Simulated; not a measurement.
# In2S2, HSE06: a self-consistent calculation at fixed positions

Program: an electronic-structure code (development build), plane waves with its own PAW datasets. The cell is a known structure type with other elements put in, then strained and with its atoms displaced. It was generated, and needn't be a real material.

## Input

Lengths are in Å, energies in eV and positions fractional. Keys for the starting density, mixing and convergence are left out.

```yaml
crystal:
  lattice:
    - [4.171291, -0.004285, 0.049709]
    - [-2.089357, 3.632456, -0.05296]
    - [0.081412, -0.053152, 6.837657]
  atoms:
    - { symbol: In, position: [0.337854, 0.673055, 0.999679] }
    - { symbol: In, position: [0.685187, 0.337842, 0.494195] }
    - { symbol: S, position: [0.327297, 0.628981, 0.369887] }
    - { symbol: S, position: [0.688248, 0.325033, 0.878852] }
kpoints:
  mp_grid: { grid: [3, 3, 2], shift: [0, 0, 0] }
magnetization:
  spin_polarized: false
scf:
  occupations: { method: fermi_dirac, width: 0.0161 }
hamiltonian:
  pseudopotentials: { kind: paw }
  xc: hse06
basis:
  ecutwfc: 420
```

## Result

The hybrid ran on the mesh above. Its free energy and density were then corrected to a 5×5×3 mesh, by adding the change that a PBE run showed between the two meshes.

- Free energy: -13008.9561 eV per cell, -3252.2390 eV per atom (its zero depends on the PAW datasets)
- Valence electrons: 38
- k-points at the start of the run: 10
- Spin: not polarised

Electrons near each atom are the smooth valence density's integral over a sphere (radii in Å: In 1.40, S 1.32). The spheres may overlap, only waves up to 11 Å⁻¹ are summed, and the values aren't ionic charges.

| Atom | Electrons |
|---|---|
| In 1 | 11.48 |
| In 2 | 11.48 |
| S 3 | 5.41 |
| S 4 | 5.38 |

Long-wave Fourier components of the smooth valence density, as its integral over the cell times exp(-iG·r), in electrons:

| h k l | d, Å | Re | Im |
|---|---|---|---|
| 0 0 1 | 6.836 | 0.20 | -0.60 |
| 0 1 0 | 3.630 | -12.6 | -0.28 |
| 1 -1 0 | 3.619 | -12.8 | 0.98 |
| 1 0 0 | 3.614 | -10.9 | 0.71 |
| 0 0 2 | 3.418 | 16.6 | 7.06 |
| 1 -1 1 | 3.237 | 3.10 | 9.41 |
| 0 1 -1 | 3.227 | -2.22 | 9.81 |
| 1 0 1 | 3.212 | -4.39 | -9.99 |
| 0 1 1 | 3.186 | 3.98 | 11.2 |
| 1 0 -1 | 3.178 | 2.59 | -10.6 |
| 1 -1 -1 | 3.162 | -3.49 | 10.3 |
| 1 -1 2 | 2.521 | -6.99 | -1.95 |
| 0 1 -2 | 2.508 | -6.93 | 2.36 |
| 1 0 2 | 2.499 | -6.30 | -1.08 |

This state isn't known to be the ground state.
